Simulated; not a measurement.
# B4Ru6Hf2, PBE: a self-consistent calculation at fixed positions

Program: an electronic-structure code (development build), plane waves with its own PAW datasets. The cell is disordered. It was generated, and needn't be a real material.

## Input

Lengths are in Å, energies in eV and positions fractional. Keys for the starting density, mixing and convergence are left out.

```yaml
crystal:
  lattice:
    - [4.700202, -0.036067, 0.069462]
    - [-0.151343, 6.368296, 0.385416]
    - [-1.481812, 0.150973, 4.615321]
  atoms:
    - { symbol: B, position: [0.035865, 0.993679, 0.826098] }
    - { symbol: B, position: [0.153623, 0.586824, 0.457923] }
    - { symbol: B, position: [0.123775, 0.82197, 0.594204] }
    - { symbol: B, position: [0.336746, 0.216281, 0.116148] }
    - { symbol: Ru, position: [0.065342, 0.602586, 0.914616] }
    - { symbol: Ru, position: [0.799595, 0.801194, 0.206554] }
    - { symbol: Ru, position: [0.50622, 0.483026, 0.81126] }
    - { symbol: Ru, position: [0.782302, 0.164461, 0.003155] }
    - { symbol: Ru, position: [0.305237, 0.873979, 0.214358] }
    - { symbol: Ru, position: [0.649248, 0.833175, 0.686222] }
    - { symbol: Hf, position: [0.299357, 0.152138, 0.561406] }
    - { symbol: Hf, position: [0.770413, 0.359752, 0.439603] }
kpoints:
  mp_grid: { grid: [4, 3, 4], shift: [0.5, 0.5, 0.0] }
magnetization:
  spin_polarized: false
scf:
  occupations: { method: fermi_dirac }
  lower_state_search: "off"
hamiltonian:
  pseudopotentials: { kind: paw }
  xc: pbe
basis:
  ecutwfc: 420
```

## Result

- Free energy: -67331.3329 eV per cell, -5610.9444 eV per atom (its zero depends on the PAW datasets)
- Energy extrapolated to zero smearing: -67331.1921 eV per cell
- Valence electrons: 160
- k-points at the start of the run: 24
- Spin: not polarised

Electrons near each atom are the smooth valence density's integral over a sphere (radii in Å: B 1.15, Ru 1.40, Hf 1.40). The spheres may overlap, only waves up to 11 Å⁻¹ are summed, and the values aren't ionic charges.

| Atom | Electrons |
|---|---|
| B 1 | 3.61 |
| B 2 | 3.30 |
| B 3 | 3.66 |
| B 4 | 2.94 |
| Ru 5 | 15.77 |
| Ru 6 | 16.03 |
| Ru 7 | 15.92 |
| Ru 8 | 15.81 |
| Ru 9 | 16.15 |
| Ru 10 | 16.09 |
| Hf 11 | 24.92 |
| Hf 12 | 24.44 |

Long-wave Fourier components of the smooth valence density, as its integral over the cell times exp(-iG·r), in electrons:

| h k l | d, Å | Re | Im |
|---|---|---|---|
| 0 1 0 | 6.352 | 3.97 | -5.47 |
| 0 0 1 | 4.620 | -11.5 | 6.40 |
| 1 0 0 | 4.496 | -6.51 | 13.4 |
| 0 1 1 | 3.909 | 2.52 | 12.0 |
| 1 0 -1 | 3.824 | 3.45 | 16.7 |
| 1 -1 0 | 3.675 | -6.48 | -19.8 |
| 1 1 0 | 3.666 | -2.76 | -7.89 |
| 0 1 -1 | 3.584 | -7.67 | 31.6 |
| 1 -1 -1 | 3.395 | 1.68 | 3.92 |
| 0 2 0 | 3.176 | -15.0 | 8.51 |
| 1 1 -1 | 3.170 | 24.2 | 33.7 |
| 1 0 1 | 2.837 | 16.0 | -5.88 |
| 0 2 1 | 2.736 | 28.3 | -2.07 |
| 1 1 1 | 2.644 | 4.85 | 16.8 |

This state isn't known to be the ground state.
